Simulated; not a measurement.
# Cu2Na2Te2, a composed functional +U: a self-consistent calculation at fixed positions

Program: an electronic-structure code (development build), plane waves with its own PAW datasets. The cell matches entry 7221371 of the Crystallography Open Database, at 1.016 times its volume per atom.

## Input

Lengths are in Å, energies in eV and positions fractional. Keys for the starting density, mixing and convergence are left out.

```yaml
crystal:
  lattice:
    - [4.403093, 0.0, 0.0]
    - [0.0, 4.403093, 0.0]
    - [0.0, 0.0, 7.147487]
  atoms:
    - { symbol: Cu, position: [0.75, 0.25, 0.5], spin: 1.0 }
    - { symbol: Cu, position: [0.25, 0.75, 0.5], spin: 1.0 }
    - { symbol: Na, position: [0.25, 0.25, 0.166] }
    - { symbol: Na, position: [0.75, 0.75, 0.834] }
    - { symbol: Te, position: [0.25, 0.25, 0.723] }
    - { symbol: Te, position: [0.75, 0.75, 0.277] }
kpoints:
  mp_grid: { grid: [4, 4, 3], shift: [0.0, 0.0, 0.5] }
magnetization:
  spin_polarized: true
scf:
  occupations: { method: fermi_dirac, width: 0.0238 }
hamiltonian:
  pseudopotentials: { kind: paw }
  xc: { exchange: r2scan, correlation: pbe }
  hubbard:
    sites: [{ species: Cu, l: d, u_eff: 5.34 }]
    projectors: all-electron-ortho-atomic
basis:
  ecutwfc: 500
```

## Result

- Free energy: -30230.4442 eV per cell, -5038.4074 eV per atom (its zero depends on the PAW datasets)
- Energy extrapolated to zero smearing: -30230.4442 eV per cell
- Valence electrons: 88
- k-points at the start of the run: 12
- Spin: collinear, with every site's spin moment under 0.01 μB

Electrons near each atom are the smooth valence density's integral over a sphere (radii in Å: Cu 1.40, Na 1.40, Te 1.40). The spheres may overlap, only waves up to 11 Å⁻¹ are summed, and the values aren't ionic charges.

| Atom | Electrons |
|---|---|
| Cu 1 | 18.43 |
| Cu 2 | 18.43 |
| Na 3 | 8.23 |
| Na 4 | 8.23 |
| Te 5 | 14.21 |
| Te 6 | 14.21 |

Long-wave Fourier components of the smooth valence density, as its integral over the cell times exp(-iG·r), in electrons:

| h k l | d, Å | Re | Im |
|---|---|---|---|
| 0 0 1 | 7.147 | -32.5 | 0.00 |
| 0 1 1 | 3.749 | 9.63 | 0.00 |
| 0 1 -1 | 3.749 | -9.63 | 0.00 |
| 1 0 1 | 3.749 | 9.63 | 0.00 |
| 1 0 -1 | 3.749 | -9.63 | 0.00 |
| 0 0 2 | 3.574 | 3.84 | 0.00 |
| 1 1 0 | 3.114 | -3.16 | 0.00 |
| 1 -1 0 | 3.114 | 3.16 | 0.00 |
| 1 1 1 | 2.854 | -32.2 | 0.00 |
| 1 1 -1 | 2.854 | -32.2 | 0.00 |
| 1 -1 1 | 2.854 | 32.2 | 0.00 |
| 1 -1 -1 | 2.854 | 32.2 | 0.00 |
| 0 1 2 | 2.775 | -16.9 | 0.00 |
| 0 1 -2 | 2.775 | 16.9 | 0.00 |

This state isn't known to be the ground state.
